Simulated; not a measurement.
# Cl4Mn2, ωPBEh: a self-consistent calculation at fixed positions

Program: an electronic-structure code (development build), plane waves with its own PAW datasets. The cell is a known structure type with other elements put in, at an estimated volume. It was generated, and needn't be a real material.

## Input

Lengths are in Å, energies in eV and positions fractional. Keys for the starting density, mixing and convergence are left out.

```yaml
crystal:
  lattice:
    - [5.95857293, 0.0, 0.0]
    - [0.0, 5.95857293, 0.0]
    - [0.0, 0.0, 4.05881573]
  atoms:
    - { symbol: Cl, position: [0.3046, 0.3046, 0.0], spin: 0.0 }
    - { symbol: Cl, position: [0.1954, 0.8046, 0.5], spin: 0.0 }
    - { symbol: Cl, position: [0.6954, 0.6954, 0.0], spin: 0.0 }
    - { symbol: Cl, position: [0.8046, 0.1954, 0.5], spin: 0.0 }
    - { symbol: Mn, position: [0.0, 0.0, 0.0], spin: 4.5 }
    - { symbol: Mn, position: [0.5, 0.5, 0.5], spin: 4.5 }
kpoints:
  mp_grid: { grid: [2, 2, 3], shift: [0, 0, 0] }
magnetization:
  spin_polarized: true
scf:
  occupations: { method: cold, width: 0.0491 }
  lower_state_search: full
hamiltonian:
  pseudopotentials: { kind: paw }
  xc: wpbeh
basis:
  ecutwfc: 420
```

## Result

The hybrid ran on the mesh above. Its free energy and density were then corrected to a 3×3×5 mesh, by adding the change that a PBE run showed between the two meshes.

- Free energy: -12130.1055 eV per cell, -2021.6842 eV per atom (its zero depends on the PAW datasets)
- Valence electrons: 58
- Spin: collinear
- Total spin moment of the cell: about 0.0 μB

Electrons near each atom are the smooth valence density's integral over a sphere (radii in Å: Cl 1.28, Mn 1.40). The spheres may overlap, only waves up to 11 Å⁻¹ are summed, and the values aren't ionic charges. The spin moments are the program's own, from other spheres that don't overlap.

| Atom | Electrons | Spin moment, μB |
|---|---|---|
| Cl 1 | 6.26 | 0.02 |
| Cl 2 | 6.26 | -0.02 |
| Cl 3 | 6.26 | 0.02 |
| Cl 4 | 6.26 | -0.02 |
| Mn 5 | 13.68 | -4.53 |
| Mn 6 | 13.68 | 4.53 |

Long-wave Fourier components of the smooth valence density, as its integral over the cell times exp(-iG·r), in electrons:

| h k l | d, Å | Re | Im |
|---|---|---|---|
| 1 1 0 | 4.213 | 26.0 | 0.00 |
| 1 -1 0 | 4.213 | 26.0 | 0.00 |
| 0 1 1 | 3.354 | 16.2 | 0.00 |
| 0 1 -1 | 3.354 | 16.2 | 0.00 |
| 1 0 1 | 3.354 | 16.2 | 0.00 |
| 1 0 -1 | 3.354 | 16.2 | 0.00 |
| 0 2 0 | 2.979 | 9.76 | 0.00 |
| 2 0 0 | 2.979 | 9.76 | 0.00 |
| 1 1 1 | 2.923 | -12.1 | 0.00 |
| 1 1 -1 | 2.923 | -12.1 | 0.00 |
| 1 -1 1 | 2.923 | 12.1 | 0.00 |
| 1 -1 -1 | 2.923 | 12.1 | 0.00 |
| 1 2 0 | 2.665 | 6.94 | 0.00 |
| 1 -2 0 | 2.665 | -6.95 | 0.00 |

This state isn't known to be the ground state.
